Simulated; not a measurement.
# K2Cu2O4, a composed functional: a self-consistent calculation at fixed positions

Program: an electronic-structure code (development build), plane waves with its own PAW datasets. The cell is strained, with displaced atoms. It was generated, and needn't be a real material. It carries a charge of +1 e.

## Input

Lengths are in Å, energies in eV and positions fractional. Keys for the starting density, mixing and convergence are left out.

```yaml
crystal:
  lattice:
    - [4.435658, -0.007423, -0.002263]
    - [2.227809, -6.030257, 0.040648]
    - [0.002806, 0.038544, -5.546835]
  atoms:
    - { symbol: K, position: [0.317201, 0.425563, 0.749101] }
    - { symbol: K, position: [0.714404, 0.586175, 0.247355] }
    - { symbol: Cu, position: [0.967593, 0.99445, 0.771779] }
    - { symbol: Cu, position: [0.015731, 0.987477, 0.268238] }
    - { symbol: O, position: [0.113039, 0.829006, 0.000896] }
    - { symbol: O, position: [0.918713, 0.195094, 0.51351] }
    - { symbol: O, position: [0.922218, 0.19981, 0.029754] }
    - { symbol: O, position: [0.152142, 0.767572, 0.516605] }
kpoints:
  mp_grid: { grid: [4, 3, 3], shift: [0.5, 0.0, 0.5] }
magnetization:
  spin_polarized: false
scf:
  occupations: { method: fermi_dirac, width: 0.0384 }
  lower_state_search: "off"
hamiltonian:
  pseudopotentials: { kind: paw }
  xc: { exchange: r2scan, correlation: pbe }
total_charge: 1
basis:
  ecutwfc: 500
```

## Result

- Free energy: -18621.5675 eV per cell, -2327.6959 eV per atom (its zero depends on the PAW datasets)
- Energy extrapolated to zero smearing: -18621.5394 eV per cell
- Valence electrons: 79
- k-points at the start of the run: 18
- Spin: not polarised

Electrons near each atom are the smooth valence density's integral over a sphere (radii in Å: K 1.40, Cu 1.40, O 0.95). The spheres may overlap, only waves up to 11 Å⁻¹ are summed, and the values aren't ionic charges.

| Atom | Electrons |
|---|---|
| K 1 | 7.84 |
| K 2 | 7.83 |
| Cu 3 | 19.74 |
| Cu 4 | 19.68 |
| O 5 | 5.76 |
| O 6 | 5.57 |
| O 7 | 5.56 |
| O 8 | 5.55 |

Long-wave Fourier components of the smooth valence density, as the integral over the cell of the density times exp(-iG·r), in electrons:

| h k l | d, Å | Re | Im |
|---|---|---|---|
| 0 1 0 | 6.026 | 28.6 | 2.33 |
| 0 0 1 | 5.546 | 0.33 | -0.06 |
| 1 1 0 | 4.167 | 46.6 | 1.12 |
| 1 0 0 | 4.158 | 43.8 | -0.66 |
| 0 1 -1 | 4.109 | -3.76 | -0.28 |
| 0 1 1 | 4.053 | 7.78 | -0.96 |
| 1 1 -1 | 3.338 | 15.5 | -1.43 |
| 1 0 1 | 3.336 | 7.76 | -0.14 |
| 1 1 1 | 3.325 | -14.8 | 0.78 |
| 1 0 -1 | 3.318 | -5.48 | 2.82 |
| 0 2 0 | 3.013 | 19.8 | 2.09 |
| 1 2 0 | 2.983 | 29.6 | 3.96 |
| 1 -1 0 | 2.973 | 29.7 | 0.83 |
| 0 0 2 | 2.773 | -19.6 | 3.48 |

This state isn't known to be the ground state.
